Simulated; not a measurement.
# La4Al4O12, a composed functional: a self-consistent calculation at fixed positions

Program: an electronic-structure code (development build), plane waves with its own PAW datasets. The cell is disordered. It was generated, and needn't be a real material.

## Input

Lengths are in Å, energies in eV and positions fractional. Keys for the starting density, mixing and convergence are left out.

```yaml
crystal:
  lattice:
    - [6.852087, 1.537274, -0.668101]
    - [1.268621, 5.781623, 0.263287]
    - [0.893476, 0.160196, 5.819302]
  atoms:
    - { symbol: La, position: [0.329317, 0.684668, 0.868498] }
    - { symbol: La, position: [0.770672, 0.855731, 0.552071] }
    - { symbol: La, position: [0.415121, 0.030391, 0.19697] }
    - { symbol: La, position: [0.930684, 0.155314, 0.170301] }
    - { symbol: Al, position: [0.965427, 0.474015, 0.838759] }
    - { symbol: Al, position: [0.110057, 0.490312, 0.152973] }
    - { symbol: Al, position: [0.821983, 0.243692, 0.707819] }
    - { symbol: Al, position: [0.817907, 0.794318, 0.075213] }
    - { symbol: O, position: [0.296471, 0.410004, 0.625307] }
    - { symbol: O, position: [0.673011, 0.124186, 0.934428] }
    - { symbol: O, position: [0.258278, 0.31868, 0.875692] }
    - { symbol: O, position: [0.598593, 0.494909, 0.230252] }
    - { symbol: O, position: [0.191821, 0.344408, 0.441426] }
    - { symbol: O, position: [0.961184, 0.916163, 0.848089] }
    - { symbol: O, position: [0.353054, 0.45922, 0.333113] }
    - { symbol: O, position: [0.614352, 0.553499, 0.5954] }
    - { symbol: O, position: [0.065587, 0.191074, 0.526397] }
    - { symbol: O, position: [0.157442, 0.141907, 0.807651] }
    - { symbol: O, position: [0.139549, 0.634663, 0.457957] }
    - { symbol: O, position: [0.643741, 0.724633, 0.902752] }
kpoints:
  mp_grid: { grid: [3, 4, 3], shift: [0.5, 0.5, 0.0] }
magnetization:
  spin_polarized: false
scf:
  occupations: { method: fermi_dirac }
  lower_state_search: "off"
hamiltonian:
  pseudopotentials: { kind: paw }
  xc:
    exchange: { pbe: { weight: 1.0, kappa: 0.495, mu: 0.1657 } }
    correlation: lda
basis:
  ecutwfc: 420
```

## Result

- Free energy: -33978.4684 eV per cell, -1698.9234 eV per atom (its zero depends on the PAW datasets)
- Energy extrapolated to zero smearing: -33978.3213 eV per cell
- Valence electrons: 128
- k-points at the start of the run: 18
- Spin: not polarised

Electrons near each atom are the smooth valence density's integral over a sphere (radii in Å: La 1.40, Al 1.40, O 0.95). The spheres may overlap, only waves up to 11 Å⁻¹ are summed, and the values aren't ionic charges.

| Atom | Electrons |
|---|---|
| La 1 | 8.49 |
| La 2 | 8.64 |
| La 3 | 8.56 |
| La 4 | 8.71 |
| Al 5 | 3.63 |
| Al 6 | 3.75 |
| Al 7 | 3.63 |
| Al 8 | 3.90 |
| O 9 | 5.85 |
| O 10 | 5.82 |
| O 11 | 5.89 |
| O 12 | 5.50 |
| O 13 | 6.02 |
| O 14 | 5.90 |
| O 15 | 5.71 |
| O 16 | 5.67 |
| O 17 | 5.79 |
| O 18 | 5.79 |
| O 19 | 5.80 |
| O 20 | 5.81 |

Long-wave Fourier components of the smooth valence density, as the integral over the cell of the density times exp(-iG·r), in electrons:

| h k l | d, Å | Re | Im |
|---|---|---|---|
| 1 0 0 | 6.412 | 1.90 | -10.5 |
| 0 0 1 | 5.857 | 0.35 | 7.99 |
| 0 1 0 | 5.367 | -5.78 | -8.01 |
| 1 1 0 | 5.343 | -2.51 | 4.94 |
| 1 0 1 | 4.365 | -4.71 | 12.5 |
| 1 0 -1 | 4.285 | -6.47 | 2.04 |
| 1 1 1 | 4.163 | 4.94 | -6.98 |
| 0 1 1 | 4.138 | 8.67 | 3.45 |
| 0 1 -1 | 3.798 | 20.6 | -1.71 |
| 1 1 -1 | 3.763 | 6.00 | -3.22 |
| 1 -1 0 | 3.470 | 27.5 | 21.1 |
| 2 1 0 | 3.451 | 8.28 | 9.89 |
| 2 0 0 | 3.206 | -11.3 | -9.97 |
| 2 1 1 | 3.076 | 2.00 | -5.24 |

This state isn't known to be the ground state.
